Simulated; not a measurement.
# PrB6, r2SCAN: a self-consistent calculation at fixed positions

Program: an electronic-structure code (development build), plane waves with its own PAW datasets. The cell is a known structure type with other elements put in, at an estimated volume. It was generated, and needn't be a real material.

## Input

Lengths are in Å, energies in eV and positions fractional. Keys for the starting density, mixing and convergence are left out.

```yaml
crystal:
  lattice:
    - [4.195355, 0.0, 0.0]
    - [0.0, 4.195355, 0.0]
    - [0.0, 0.0, 4.195355]
  atoms:
    - { symbol: Pr, position: [0.5, 0.5, 0.5] }
    - { symbol: B, position: [0.0, 0.0, 0.29823] }
    - { symbol: B, position: [0.0, 0.0, 0.70177] }
    - { symbol: B, position: [0.29823, 0.0, 0.0] }
    - { symbol: B, position: [0.70177, 0.0, 0.0] }
    - { symbol: B, position: [0.0, 0.29823, 0.0] }
    - { symbol: B, position: [0.0, 0.70177, 0.0] }
kpoints:
  mp_grid: { grid: [4, 4, 4], shift: [0.0, 0.0, 0.0] }
magnetization:
  spin_polarized: false
scf:
  occupations: { method: fermi_dirac }
  lower_state_search: standard
hamiltonian:
  pseudopotentials: { kind: paw }
  xc: r2scan
basis:
  ecutwfc: 500
```

## Result

- Free energy: -7890.7008 eV per cell, -1127.2430 eV per atom (its zero depends on the PAW datasets)
- Energy extrapolated to zero smearing: -7890.5372 eV per cell
- Valence electrons: 31
- k-points at the start of the run: 36 (the crystal's symmetry wasn't imposed)
- Spin: not polarised

Electrons near each atom are the smooth valence density's integral over a sphere (radii in Å: Pr 1.40, B 1.15). The spheres may overlap, only waves up to 11 Å⁻¹ are summed, and the values aren't ionic charges.

| Atom | Electrons |
|---|---|
| Pr 1 | 10.33 |
| B 2 | 3.52 |
| B 3 | 3.52 |
| B 4 | 3.52 |
| B 5 | 3.52 |
| B 6 | 3.52 |
| B 7 | 3.52 |

Long-wave Fourier components of the smooth valence density, as its integral over the cell times exp(-iG·r), in electrons:

| h k l | d, Å | Re | Im |
|---|---|---|---|
| 0 0 1 | 4.195 | -1.07 | 0.00 |
| 0 1 0 | 4.195 | -1.07 | 0.00 |
| 1 0 0 | 4.195 | -1.07 | 0.00 |
| 0 1 1 | 2.967 | 6.58 | 0.00 |
| 0 1 -1 | 2.967 | 6.58 | 0.00 |
| 1 0 1 | 2.967 | 6.58 | 0.00 |
| 1 0 -1 | 2.967 | 6.58 | 0.00 |
| 1 1 0 | 2.967 | 6.58 | 0.00 |
| 1 -1 0 | 2.967 | 6.58 | 0.00 |
| 1 1 1 | 2.422 | -5.71 | 0.00 |
| 1 1 -1 | 2.422 | -5.71 | 0.00 |
| 1 -1 1 | 2.422 | -5.71 | 0.00 |
| 1 -1 -1 | 2.422 | -5.71 | 0.00 |
| 0 0 2 | 2.098 | 4.30 | 0.00 |

This state isn't known to be the ground state.
